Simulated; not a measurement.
# S2O8Co2, PBE: a self-consistent calculation at fixed positions

Program: an electronic-structure code (development build), plane waves with its own PAW datasets. The cell is strained, with displaced atoms. It was generated, and needn't be a real material.

## Input

Lengths are in Å, energies in eV and positions fractional. Keys for the starting density, mixing and convergence are left out.

```yaml
crystal:
  lattice:
    - [8.75007, -0.001104, 0.091804]
    - [-0.000853, 6.830465, -0.007406]
    - [-0.484387, -0.005151, 4.792367]
  atoms:
    - { symbol: S, position: [0.318197, 0.251857, 0.980778] }
    - { symbol: S, position: [0.678965, 0.749087, 0.019051] }
    - { symbol: O, position: [0.381002, 0.247692, 0.70879] }
    - { symbol: O, position: [0.619135, 0.748776, 0.292413] }
    - { symbol: Co, position: [0.002044, 0.001793, 0.997239] }
    - { symbol: Co, position: [0.999866, 0.497434, 1.2e-05] }
    - { symbol: O, position: [0.157086, 0.247593, 0.918949] }
    - { symbol: O, position: [0.8473, 0.750823, 0.079445] }
    - { symbol: O, position: [0.38545, 0.072724, 0.125064] }
    - { symbol: O, position: [0.621255, 0.56517, 0.883902] }
    - { symbol: O, position: [0.619844, 0.93171, 0.884289] }
    - { symbol: O, position: [0.379637, 0.429856, 0.115902] }
kpoints:
  mp_grid: { grid: [2, 3, 4], shift: [0.5, 0.5, 0.5] }
magnetization:
  spin_polarized: false
scf:
  occupations: { method: fermi_dirac }
  lower_state_search: "off"
hamiltonian:
  pseudopotentials: { kind: paw }
  xc: pbe
basis:
  ecutwfc: 420
```

## Result

- Free energy: -16576.7031 eV per cell, -1381.3919 eV per atom (its zero depends on the PAW datasets)
- Energy extrapolated to zero smearing: -16576.1866 eV per cell
- Valence electrons: 94
- k-points at the start of the run: 12
- Spin: not polarised

Electrons near each atom are the smooth valence density's integral over a sphere (radii in Å: S 1.32, O 0.95, Co 1.39). The spheres may overlap, only waves up to 11 Å⁻¹ are summed, and the values aren't ionic charges.

| Atom | Electrons |
|---|---|
| S 1 | 10.55 |
| S 2 | 10.24 |
| O 3 | 5.81 |
| O 4 | 5.82 |
| Co 5 | 15.77 |
| Co 6 | 15.76 |
| O 7 | 6.00 |
| O 8 | 5.90 |
| O 9 | 5.75 |
| O 10 | 5.79 |
| O 11 | 5.79 |
| O 12 | 5.83 |

Long-wave Fourier components of the smooth valence density, as the integral over the cell of the density times exp(-iG·r), in electrons:

| h k l | d, Å | Re | Im |
|---|---|---|---|
| 1 0 0 | 8.715 | 8.31 | -0.13 |
| 0 1 0 | 6.830 | -0.02 | -0.73 |
| 1 -1 0 | 5.377 | 30.5 | -0.15 |
| 1 1 0 | 5.375 | -30.6 | -0.28 |
| 0 0 1 | 4.797 | 59.5 | 0.08 |
| 1 0 -1 | 4.372 | 19.5 | -0.49 |
| 2 0 0 | 4.357 | 22.6 | -0.33 |
| 1 0 1 | 4.051 | 23.5 | 0.42 |
| 0 1 -1 | 3.930 | -9.93 | -0.69 |
| 0 1 1 | 3.922 | 9.49 | -0.34 |
| 1 1 -1 | 3.685 | -14.4 | -0.58 |
| 1 -1 -1 | 3.680 | 14.5 | -0.14 |
| 2 -1 0 | 3.674 | -13.0 | -0.13 |
| 2 1 0 | 3.673 | 13.8 | -0.58 |

This state isn't known to be the ground state. Spin polarisation was switched off, and a magnetic state may lie much lower.
